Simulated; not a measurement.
# PdCs2S6, r2SCAN with spin-orbit coupling: a self-consistent calculation at fixed positions

Program: an electronic-structure code (development build), plane waves with its own PAW datasets. The cell is a known structure type with other elements put in, at an estimated volume. It was generated, and needn't be a real material.

## Input

Lengths are in Å, energies in eV and positions fractional. Keys for the starting density, mixing and convergence are left out.

```yaml
crystal:
  lattice:
    - [0.0, 4.62005, 4.62005]
    - [4.62005, 0.0, 4.62005]
    - [4.62005, 4.62005, 0.0]
  atoms:
    - { symbol: Pd, position: [0.0, 0.0, 0.0] }
    - { symbol: Cs, position: [0.25, 0.25, 0.25] }
    - { symbol: Cs, position: [0.75, 0.75, 0.75] }
    - { symbol: S, position: [0.75, 0.25, 0.25] }
    - { symbol: S, position: [0.25, 0.75, 0.25] }
    - { symbol: S, position: [0.25, 0.75, 0.75] }
    - { symbol: S, position: [0.75, 0.25, 0.75] }
    - { symbol: S, position: [0.25, 0.25, 0.75] }
    - { symbol: S, position: [0.75, 0.75, 0.25] }
kpoints:
  mp_grid: { grid: [4, 4, 4], shift: [0.0, 0.0, 0.0] }
magnetization:
  noncollinear: true
  spin_orbit: true
scf:
  occupations: { method: fermi_dirac }
hamiltonian:
  pseudopotentials: { kind: paw_fr }
  xc: r2scan
basis:
  ecutwfc: 500
```

## Result

- Free energy: -23756.4982 eV per cell, -2639.6109 eV per atom (its zero depends on the PAW datasets)
- Energy extrapolated to zero smearing: -23756.3492 eV per cell
- Valence electrons: 72
- k-points at the start of the run: 8
- Spin: spinor wavefunctions, with every site's spin moment under 0.01 μB

Electrons near each atom are the smooth valence density's integral over a sphere (radii in Å: Pd 1.40, Cs 1.40, S 1.32). The spheres may overlap, only waves up to 11 Å⁻¹ are summed, and the values aren't ionic charges.

| Atom | Electrons |
|---|---|
| Pd 1 | 17.84 |
| Cs 2 | 6.78 |
| Cs 3 | 6.78 |
| S 4 | 5.13 |
| S 5 | 5.13 |
| S 6 | 5.13 |
| S 7 | 5.13 |
| S 8 | 5.13 |
| S 9 | 5.13 |

Long-wave Fourier components of the smooth valence density, as its integral over the cell times exp(-iG·r), in electrons:

| h k l | d, Å | Re | Im |
|---|---|---|---|
| 0 0 1 | 5.335 | 15.4 | 0.00 |
| 0 1 0 | 5.335 | 15.4 | 0.00 |
| 1 0 0 | 5.335 | 15.4 | 0.00 |
| 1 1 1 | 5.335 | 15.4 | 0.00 |
| 0 1 1 | 4.620 | 12.0 | 0.00 |
| 1 0 1 | 4.620 | 12.0 | 0.00 |
| 1 1 0 | 4.620 | 12.0 | 0.00 |
| 0 1 -1 | 3.267 | 13.3 | 0.00 |
| 1 0 -1 | 3.267 | 13.3 | 0.00 |
| 1 1 2 | 3.267 | 13.3 | 0.00 |
| 1 -1 0 | 3.267 | 13.3 | 0.00 |
| 1 2 1 | 3.267 | 13.3 | 0.00 |
| 2 1 1 | 3.267 | 13.3 | 0.00 |
| 0 1 2 | 2.786 | 10.9 | 0.00 |

This state isn't known to be the ground state.
